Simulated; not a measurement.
# CInNi4, PBE: a self-consistent calculation at fixed positions

Program: an electronic-structure code (development build), plane waves with its own PAW datasets. The cell is a crystal's, with a point defect. It was generated, and needn't be a real material.

## Input

Lengths are in Å, energies in eV and positions fractional. Keys for the starting density, mixing and convergence are left out.

```yaml
crystal:
  lattice:
    - [-0.065598, 3.17011, 3.068422]
    - [3.139478, -0.016785, 3.019609]
    - [3.251407, 3.233227, -0.128715]
  atoms:
    - { symbol: C, position: [0.713388, 0.777709, 0.73033] }
    - { symbol: In, position: [0.034681, 0.969466, 0.016455] }
    - { symbol: Ni, position: [0.33877, 0.394343, 0.324348] }
    - { symbol: Ni, position: [0.844969, 0.405979, 0.37002] }
    - { symbol: Ni, position: [0.378754, 0.402609, 0.792559] }
    - { symbol: Ni, position: [0.37698, 0.888635, 0.374927] }
kpoints:
  mp_grid: { grid: [5, 5, 5], shift: [0.0, 0.0, 0.0] }
magnetization:
  spin_polarized: false
scf:
  occupations: { method: fermi_dirac, width: 0.1263 }
  lower_state_search: "off"
hamiltonian:
  pseudopotentials: { kind: paw }
  xc: pbe
basis:
  ecutwfc: 420
```

## Result

- Free energy: -29199.4700 eV per cell, -4866.5783 eV per atom (its zero depends on the PAW datasets)
- Energy extrapolated to zero smearing: -29199.3125 eV per cell
- Valence electrons: 89
- k-points at the start of the run: 63
- Spin: not polarised

Electrons near each atom are the smooth valence density's integral over a sphere (radii in Å: C 1.06, In 1.40, Ni 1.38). The spheres may overlap, only waves up to 11 Å⁻¹ are summed, and the values aren't ionic charges.

| Atom | Electrons |
|---|---|
| C 1 | 3.23 |
| In 2 | 11.92 |
| Ni 3 | 18.74 |
| Ni 4 | 18.64 |
| Ni 5 | 18.55 |
| Ni 6 | 18.73 |

Long-wave Fourier components of the smooth valence density, as its integral over the cell times exp(-iG·r), in electrons:

| h k l | d, Å | Re | Im |
|---|---|---|---|
| 0 0 1 | 3.790 | -15.0 | -18.6 |
| 1 0 0 | 3.692 | -12.8 | -20.2 |
| 0 1 0 | 3.616 | -15.6 | -11.9 |
| 1 1 1 | 3.589 | -10.3 | 19.1 |
| 0 1 1 | 3.224 | 8.66 | 1.27 |
| 1 0 1 | 3.209 | 7.89 | -3.36 |
| 1 1 0 | 3.104 | 5.21 | -0.60 |
| 1 0 -1 | 2.301 | 8.95 | 2.51 |
| 1 1 2 | 2.290 | 13.8 | -17.9 |
| 1 -1 0 | 2.260 | 6.49 | -1.16 |
| 0 1 -1 | 2.259 | 8.01 | 2.07 |
| 2 1 1 | 2.204 | 8.36 | -8.55 |
| 1 2 1 | 2.176 | 7.02 | -1.23 |
| 0 1 2 | 1.980 | 24.7 | -3.40 |

This state isn't known to be the ground state.
